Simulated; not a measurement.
# Cu2O4Al2, PBE: a self-consistent calculation at fixed positions

Program: an electronic-structure code (development build), plane waves with its own PAW datasets. The cell is a known structure type with other elements put in, then strained and with its atoms displaced. It was generated, and needn't be a real material.

## Input

Lengths are in Å, energies in eV and positions fractional. Keys for the starting density, mixing and convergence are left out.

```yaml
crystal:
  lattice:
    - [1.491443, 2.624152, -0.035262]
    - [-1.533714, 2.648558, -0.013015]
    - [-0.084532, -0.105908, 11.296274]
  atoms:
    - { symbol: Cu, position: [0.353822, 0.340737, 0.24618] }
    - { symbol: Cu, position: [0.746716, 0.606399, 0.73391] }
    - { symbol: O, position: [0.321925, 0.338865, 0.095187] }
    - { symbol: O, position: [0.614688, 0.644478, 0.573184] }
    - { symbol: O, position: [0.28637, 0.368593, 0.418428] }
    - { symbol: O, position: [0.690872, 0.661043, 0.915022] }
    - { symbol: Al, position: [0.018174, 0.062665, 0.00146] }
    - { symbol: Al, position: [0.0178, 0.935804, 0.508117] }
kpoints:
  mp_grid: { grid: [7, 7, 2], shift: [0.5, 0.5, 0.5] }
magnetization:
  spin_polarized: false
scf:
  occupations: { method: fermi_dirac, width: 0.0151 }
  lower_state_search: "off"
hamiltonian:
  pseudopotentials: { kind: paw }
  xc: pbe
basis:
  ecutwfc: 420
```

## Result

- Free energy: -16599.5714 eV per cell, -2074.9464 eV per atom (its zero depends on the PAW datasets)
- Energy extrapolated to zero smearing: -16599.5714 eV per cell
- Valence electrons: 68
- k-points at the start of the run: 49
- Spin: not polarised

Electrons near each atom are the smooth valence density's integral over a sphere (radii in Å: Cu 1.40, O 0.95, Al 1.40). The spheres may overlap, only waves up to 11 Å⁻¹ are summed, and the values aren't ionic charges.

| Atom | Electrons |
|---|---|
| Cu 1 | 19.15 |
| Cu 2 | 18.68 |
| O 3 | 5.84 |
| O 4 | 5.89 |
| O 5 | 5.77 |
| O 6 | 5.74 |
| Al 7 | 3.05 |
| Al 8 | 3.74 |

Long-wave Fourier components of the smooth valence density, as the integral over the cell of the density times exp(-iG·r), in electrons:

| h k l | d, Å | Re | Im |
|---|---|---|---|
| 0 0 1 | 11.294 | -1.91 | -0.63 |
| 0 0 2 | 5.647 | -19.9 | -4.43 |
| 0 0 3 | 3.765 | 1.18 | 0.78 |
| 0 0 4 | 2.824 | 19.3 | 7.32 |
| 0 1 0 | 2.642 | -27.4 | -2.77 |
| 1 1 0 | 2.636 | -19.7 | 1.34 |
| 1 0 0 | 2.605 | -15.4 | 1.55 |
| 1 1 -1 | 2.578 | -31.3 | 4.45 |
| 0 1 1 | 2.575 | -24.2 | -4.36 |
| 0 1 -1 | 2.571 | 28.0 | 1.42 |
| 1 1 1 | 2.556 | 29.1 | -0.48 |
| 1 0 -1 | 2.551 | 31.5 | -7.47 |
| 1 0 1 | 2.526 | -30.1 | 6.79 |
| 1 1 -2 | 2.406 | 10.7 | -3.06 |

This state isn't known to be the ground state.
